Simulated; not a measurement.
# Y2Se6Ag2Ba2, r2SCAN: a self-consistent calculation at fixed positions

Program: an electronic-structure code (development build), plane waves with its own PAW datasets. The cell is a slab in vacuum. It was generated, and needn't be a real material.

## Input

Lengths are in Å, energies in eV and positions fractional. Keys for the starting density, mixing and convergence are left out.

```yaml
crystal:
  lattice:
    - [4.482279, 0.0, 0.0]
    - [2.432244, -12.912028, 0.0]
    - [0.0, 0.0, 22.5494072]
  atoms:
    - { symbol: "Y", position: [0.97233, 0.993102, 0.37695004] }
    - { symbol: "Y", position: [0.790363, 0.350511, 0.49910888] }
    - { symbol: Se, position: [0.097321, 0.750431, 0.56566486] }
    - { symbol: Se, position: [0.344813, 0.227975, 0.57939826] }
    - { symbol: Se, position: [0.504882, 0.929258, 0.46398428] }
    - { symbol: Se, position: [0.224167, 0.460798, 0.46371803] }
    - { symbol: Ag, position: [0.145124, 0.555212, 0.56099613] }
    - { symbol: Ag, position: [0.408175, 0.154773, 0.47332538] }
    - { symbol: Se, position: [0.78332, 0.205105, 0.41511609] }
    - { symbol: Se, position: [0.782811, 0.458952, 0.62304996] }
    - { symbol: Ba, position: [0.582156, 0.664163, 0.44995262] }
    - { symbol: Ba, position: [0.935406, 0.009122, 0.5877384] }
kpoints:
  mp_grid: { grid: [4, 2, 1], shift: [0.5, 0.0, 0.0] }
magnetization:
  spin_polarized: false
scf:
  occupations: { method: fermi_dirac }
  lower_state_search: "off"
hamiltonian:
  pseudopotentials: { kind: paw }
  xc: r2scan
efield:
  axis: 3
  dipole_correction: true
  amplitude: 0.077
basis:
  ecutwfc: 500
```

## Result

- Free energy: -67735.7407 eV per cell, -5644.6451 eV per atom (its zero depends on the PAW datasets)
- Energy extrapolated to zero smearing: -67735.6138 eV per cell
- Valence electrons: 176
- k-points at the start of the run: 4
- Spin: not polarised

Electrons near each atom are the smooth valence density's integral over a sphere (radii in Å: Y 1.40, Se 1.40, Ag 1.40, Ba 1.40). The spheres may overlap, only waves up to 11 Å⁻¹ are summed, and the values aren't ionic charges.

| Atom | Electrons |
|---|---|
| Y 1 | 8.59 |
| Y 2 | 8.74 |
| Se 3 | 14.92 |
| Se 4 | 14.93 |
| Se 5 | 14.94 |
| Se 6 | 15.20 |
| Ag 7 | 18.09 |
| Ag 8 | 18.18 |
| Se 9 | 15.22 |
| Se 10 | 14.78 |
| Ba 11 | 7.28 |
| Ba 12 | 7.27 |

Long-wave Fourier components of the smooth valence density, as its integral over the cell times exp(-iG·r), in electrons:

| h k l | d, Å | Re | Im |
|---|---|---|---|
| 0 0 1 | 22.549 | -157 | 8.30 |
| 0 1 0 | 12.912 | -8.25 | -25.6 |
| 0 0 2 | 11.275 | 107 | -12.1 |
| 0 1 1 | 11.205 | 2.45 | 1.53 |
| 0 1 -1 | 11.205 | 12.7 | 43.2 |
| 0 1 2 | 8.493 | 4.98 | 16.8 |
| 0 1 -2 | 8.493 | -16.1 | -45.1 |
| 0 0 3 | 7.516 | -48.7 | 8.57 |
| 0 1 3 | 6.496 | -12.7 | -22.3 |
| 0 1 -3 | 6.496 | 18.6 | 31.7 |
| 0 2 0 | 6.456 | 10.1 | -11.2 |
| 0 2 1 | 6.207 | -8.70 | 13.1 |
| 0 2 -1 | 6.207 | -4.12 | 8.85 |
| 0 0 4 | 5.637 | 0.76 | 1.79 |

This state isn't known to be the ground state.
